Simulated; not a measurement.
# Ge2Mn, a composed functional: a self-consistent calculation at fixed positions

Program: an electronic-structure code (development build), plane waves with its own PAW datasets. The cell is a known structure type with other elements put in, at an estimated volume. It was generated, and needn't be a real material.

## Input

Lengths are in Å, energies in eV and positions fractional. Keys for the starting density, mixing and convergence are left out.

```yaml
crystal:
  lattice:
    - [2.831451, 0.0, 0.0]
    - [0.0, 2.831451, 0.0]
    - [0.0, 0.0, 5.841993]
  atoms:
    - { symbol: Ge, position: [0.5, 0.5, 0.295] }
    - { symbol: Ge, position: [0.5, 0.5, 0.705] }
    - { symbol: Mn, position: [0.0, 0.0, 0.0] }
kpoints:
  mp_grid: { grid: [6, 6, 3], shift: [0.5, 0.5, 0.0] }
magnetization:
  spin_polarized: false
scf:
  occupations: { method: fermi_dirac }
  lower_state_search: "off"
hamiltonian:
  pseudopotentials: { kind: paw }
  xc: { exchange: { slater: 0.83, b88: 0.17 }, correlation: pbe }
basis:
  ecutwfc: 420
```

## Result

- Free energy: -12232.9338 eV per cell, -4077.6446 eV per atom (its zero depends on the PAW datasets)
- Energy extrapolated to zero smearing: -12232.8723 eV per cell
- Valence electrons: 43
- k-points at the start of the run: 12
- Spin: not polarised

Electrons near each atom are the smooth valence density's integral over a sphere (radii in Å: Ge 1.40, Mn 1.40). The spheres may overlap, only waves up to 11 Å⁻¹ are summed, and the values aren't ionic charges.

| Atom | Electrons |
|---|---|
| Ge 1 | 13.04 |
| Ge 2 | 13.04 |
| Mn 3 | 14.68 |

Long-wave Fourier components of the smooth valence density, as its integral over the cell times exp(-iG·r), in electrons:

| h k l | d, Å | Re | Im |
|---|---|---|---|
| 0 0 1 | 5.842 | 6.56 | 0.00 |
| 0 0 2 | 2.921 | -5.78 | 0.00 |
| 0 1 0 | 2.832 | -8.59 | 0.00 |
| 1 0 0 | 2.832 | -8.59 | 0.00 |
| 0 1 1 | 2.548 | 14.1 | 0.00 |
| 0 1 -1 | 2.548 | 14.1 | 0.00 |
| 1 0 1 | 2.548 | 14.1 | 0.00 |
| 1 0 -1 | 2.548 | 14.1 | 0.00 |
| 0 1 2 | 2.033 | 19.9 | 0.00 |
| 0 1 -2 | 2.033 | 19.9 | 0.00 |
| 1 0 2 | 2.033 | 19.9 | 0.00 |
| 1 0 -2 | 2.033 | 19.9 | 0.00 |
| 1 1 0 | 2.002 | 22.1 | 0.00 |
| 1 -1 0 | 2.002 | 22.1 | 0.00 |

This state isn't known to be the ground state.
